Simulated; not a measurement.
# O7Na4S4, a composed functional: a self-consistent calculation at fixed positions

Program: an electronic-structure code (development build), plane waves with its own PAW datasets. The cell is a crystal's, with a point defect. It was generated, and needn't be a real material.

## Input

Lengths are in Å, energies in eV and positions fractional. Keys for the starting density, mixing and convergence are left out.

```yaml
crystal:
  lattice:
    - [6.273649, 0.141072, -0.168447]
    - [0.144487, 6.394687, -0.099919]
    - [2.944821, -0.017706, 5.670943]
  atoms:
    - { symbol: O, position: [0.484609, 0.197147, 0.840784] }
    - { symbol: O, position: [0.060141, 0.194884, 0.641486] }
    - { symbol: O, position: [0.509398, 0.789444, 0.124174] }
    - { symbol: O, position: [0.965384, 0.798686, 0.32021] }
    - { symbol: Na, position: [0.284945, 0.835522, 0.970042] }
    - { symbol: Na, position: [0.187437, 0.877639, 0.513382] }
    - { symbol: Na, position: [0.707797, 0.146475, 0.028464] }
    - { symbol: Na, position: [0.802623, 0.151593, 0.48546] }
    - { symbol: O, position: [0.017186, 0.228702, 0.106772] }
    - { symbol: O, position: [0.980602, 0.742968, 0.921469] }
    - { symbol: O, position: [0.526812, 0.765746, 0.572665] }
    - { symbol: S, position: [0.28544, 0.340966, 0.896096] }
    - { symbol: S, position: [0.24623, 0.321475, 0.598279] }
    - { symbol: S, position: [0.708302, 0.656855, 0.112958] }
    - { symbol: S, position: [0.788111, 0.641686, 0.384695] }
kpoints:
  mp_grid: { grid: [3, 3, 3], shift: [0.0, 0.0, 0.5] }
magnetization:
  spin_polarized: false
scf:
  occupations: { method: methfessel_paxton, width: 0.1315 }
  lower_state_search: "off"
hamiltonian:
  pseudopotentials: { kind: paw }
  xc: { exchange: r2scan, correlation: pbe }
basis:
  ecutwfc: 500
```

## Result

- Free energy: -13555.8156 eV per cell, -903.7210 eV per atom (its zero depends on the PAW datasets)
- Energy extrapolated to zero smearing: -13555.8156 eV per cell
- Valence electrons: 102
- k-points at the start of the run: 14
- Spin: not polarised

Electrons near each atom are the smooth valence density's integral over a sphere (radii in Å: O 0.95, Na 1.40, S 1.32). The spheres may overlap, only waves up to 11 Å⁻¹ are summed, and the values aren't ionic charges.

| Atom | Electrons |
|---|---|
| O 1 | 6.06 |
| O 2 | 6.17 |
| O 3 | 6.01 |
| O 4 | 6.01 |
| Na 5 | 8.56 |
| Na 6 | 8.40 |
| Na 7 | 8.32 |
| Na 8 | 8.37 |
| O 9 | 5.63 |
| O 10 | 5.67 |
| O 11 | 5.70 |
| S 12 | 7.09 |
| S 13 | 7.22 |
| S 14 | 7.17 |
| S 15 | 7.16 |

Long-wave Fourier components of the smooth valence density, as its integral over the cell times exp(-iG·r), in electrons:

| h k l | d, Å | Re | Im |
|---|---|---|---|
| 0 1 0 | 6.388 | 17.1 | 4.75 |
| 0 0 1 | 5.746 | 5.11 | 1.31 |
| 1 0 0 | 5.639 | 6.05 | -0.38 |
| 1 0 1 | 5.366 | 7.19 | -5.24 |
| 1 1 0 | 4.345 | 6.65 | -5.61 |
| 0 1 -1 | 4.335 | -14.3 | -1.20 |
| 0 1 1 | 4.212 | 10.8 | 0.56 |
| 1 1 1 | 4.158 | -9.57 | 4.40 |
| 1 -1 0 | 4.120 | -2.95 | 3.12 |
| 1 -1 1 | 4.061 | -7.61 | -2.85 |
| 1 0 -1 | 3.357 | -20.9 | 4.73 |
| 0 2 0 | 3.194 | -40.0 | -2.34 |
| 1 0 2 | 3.185 | 0.52 | 3.09 |
| 2 0 1 | 3.130 | 5.58 | 2.62 |

This state isn't known to be the ground state.
